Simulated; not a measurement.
# Rb2Ca2Pb2, PBE: a self-consistent calculation at fixed positions

Program: an electronic-structure code (development build), plane waves with its own PAW datasets. The cell is a known structure type with other elements put in, then strained and with its atoms displaced. It was generated, and needn't be a real material.

## Input

Lengths are in Å, energies in eV and positions fractional. Keys for the starting density, mixing and convergence are left out.

```yaml
crystal:
  lattice:
    - [5.389226, 0.05486, 0.099055]
    - [-2.647103, 4.558539, 0.078519]
    - [0.148654, 0.221888, 8.173853]
  atoms:
    - { symbol: Rb, position: [0.334061, 0.667405, 0.250643] }
    - { symbol: Rb, position: [0.669222, 0.340324, 0.749278] }
    - { symbol: Ca, position: [0.996525, 0.00339, 0.986587] }
    - { symbol: Ca, position: [0.011276, 0.001083, 0.497337] }
    - { symbol: Pb, position: [0.326311, 0.669732, 0.750816] }
    - { symbol: Pb, position: [0.662804, 0.336974, 0.244354] }
kpoints:
  mp_grid: { grid: [4, 4, 3], shift: [0.0, 0.0, 0.5] }
magnetization:
  spin_polarized: false
scf:
  occupations: { method: fermi_dirac }
  lower_state_search: "off"
hamiltonian:
  pseudopotentials: { kind: paw }
  xc: pbe
basis:
  ecutwfc: 420
```

## Result

- Free energy: -33979.9799 eV per cell, -5663.3300 eV per atom (its zero depends on the PAW datasets)
- Energy extrapolated to zero smearing: -33979.8836 eV per cell
- Valence electrons: 66
- k-points at the start of the run: 26
- Spin: not polarised

Electrons near each atom are the smooth valence density's integral over a sphere (radii in Å: Rb 1.40, Ca 1.40, Pb 1.40). The spheres may overlap, only waves up to 11 Å⁻¹ are summed, and the values aren't ionic charges.

| Atom | Electrons |
|---|---|
| Rb 1 | 7.59 |
| Rb 2 | 7.60 |
| Ca 3 | 8.35 |
| Ca 4 | 8.35 |
| Pb 5 | 12.13 |
| Pb 6 | 12.11 |

Long-wave Fourier components of the smooth valence density, as its integral over the cell times exp(-iG·r), in electrons:

| h k l | d, Å | Re | Im |
|---|---|---|---|
| 0 0 1 | 8.161 | 0.42 | 0.62 |
| 1 0 0 | 4.682 | -1.82 | -0.68 |
| 1 -1 0 | 4.605 | -2.01 | -0.83 |
| 0 1 0 | 4.580 | -2.23 | 0.18 |
| 1 0 1 | 4.168 | 7.12 | 2.06 |
| 0 1 1 | 4.090 | -7.48 | 0.24 |
| 0 0 2 | 4.080 | -17.3 | 0.78 |
| 1 -1 1 | 4.016 | -7.13 | 0.14 |
| 1 -1 -1 | 4.005 | 6.77 | 0.80 |
| 1 0 -1 | 3.962 | -7.23 | -0.25 |
| 0 1 -1 | 3.904 | 6.84 | -0.90 |
| 1 0 2 | 3.170 | 24.1 | 1.37 |
| 0 1 2 | 3.133 | 23.0 | 0.95 |
| 1 -1 2 | 3.059 | 22.3 | 1.69 |

This state isn't known to be the ground state.
